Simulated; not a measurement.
# Se3FLu4, PBE: a self-consistent calculation at fixed positions

Program: an electronic-structure code (development build), plane waves with its own PAW datasets. The cell is a crystal's, with a point defect. It was generated, and needn't be a real material.

## Input

Lengths are in Å, energies in eV and positions fractional. Keys for the starting density, mixing and convergence are left out.

```yaml
crystal:
  lattice:
    - [-2.720727, 2.718425, 5.440333]
    - [2.717093, -2.718634, 5.43862]
    - [2.718623, 2.718243, -0.000961]
  atoms:
    - { symbol: Se, position: [0.217635, 0.281707, 0.026635] }
    - { symbol: F, position: [0.266693, 0.716564, 0.457246] }
    - { symbol: Se, position: [0.74747, 0.2325, 0.517984] }
    - { symbol: Se, position: [0.796529, 0.729827, 0.073272] }
    - { symbol: Lu, position: [0.004934, 0.005215, 0.039881] }
    - { symbol: Lu, position: [0.013094, 0.498787, 0.501739] }
    - { symbol: Lu, position: [0.505265, 0.985947, 0.433052] }
    - { symbol: Lu, position: [0.493727, 0.487937, 0.009881] }
kpoints:
  mp_grid: { grid: [3, 3, 5], shift: [0.0, 0.0, 0.0] }
magnetization:
  spin_polarized: false
scf:
  occupations: { method: fermi_dirac }
  lower_state_search: "off"
hamiltonian:
  pseudopotentials: { kind: paw }
  xc: pbe
basis:
  ecutwfc: 420
```

## Result

- Free energy: -76153.0118 eV per cell, -9519.1265 eV per atom (its zero depends on the PAW datasets)
- Energy extrapolated to zero smearing: -76152.9355 eV per cell
- Valence electrons: 155
- k-points at the start of the run: 23
- Spin: not polarised

Electrons near each atom are the smooth valence density's integral over a sphere (radii in Å: Se 1.40, F 0.96, Lu 1.40). The spheres may overlap, only waves up to 11 Å⁻¹ are summed, and the values aren't ionic charges.

| Atom | Electrons |
|---|---|
| Se 1 | 15.53 |
| F 2 | 6.65 |
| Se 3 | 15.40 |
| Se 4 | 15.51 |
| Lu 5 | 23.04 |
| Lu 6 | 23.30 |
| Lu 7 | 23.02 |
| Lu 8 | 22.94 |

Long-wave Fourier components of the smooth valence density, as its integral over the cell times exp(-iG·r), in electrons:

| h k l | d, Å | Re | Im |
|---|---|---|---|
| 1 0 0 | 6.281 | 6.15 | 4.91 |
| 0 1 0 | 6.278 | -4.49 | -8.42 |
| 1 1 0 | 5.439 | -7.68 | 6.22 |
| 1 -1 0 | 3.845 | 4.92 | 6.28 |
| 0 0 1 | 3.844 | 6.42 | -21.7 |
| 2 1 0 | 3.280 | -8.89 | 5.41 |
| 1 0 -1 | 3.280 | 3.53 | -10.1 |
| 1 2 0 | 3.279 | 3.29 | -15.1 |
| 0 1 -1 | 3.279 | -8.81 | 11.3 |
| 1 0 1 | 3.278 | 4.29 | -5.11 |
| 0 1 1 | 3.278 | 3.90 | -7.53 |
| 2 0 0 | 3.140 | 33.8 | -1.16 |
| 1 1 -1 | 3.140 | 30.5 | -8.09 |
| 0 2 0 | 3.139 | 32.8 | 1.77 |

This state isn't known to be the ground state.
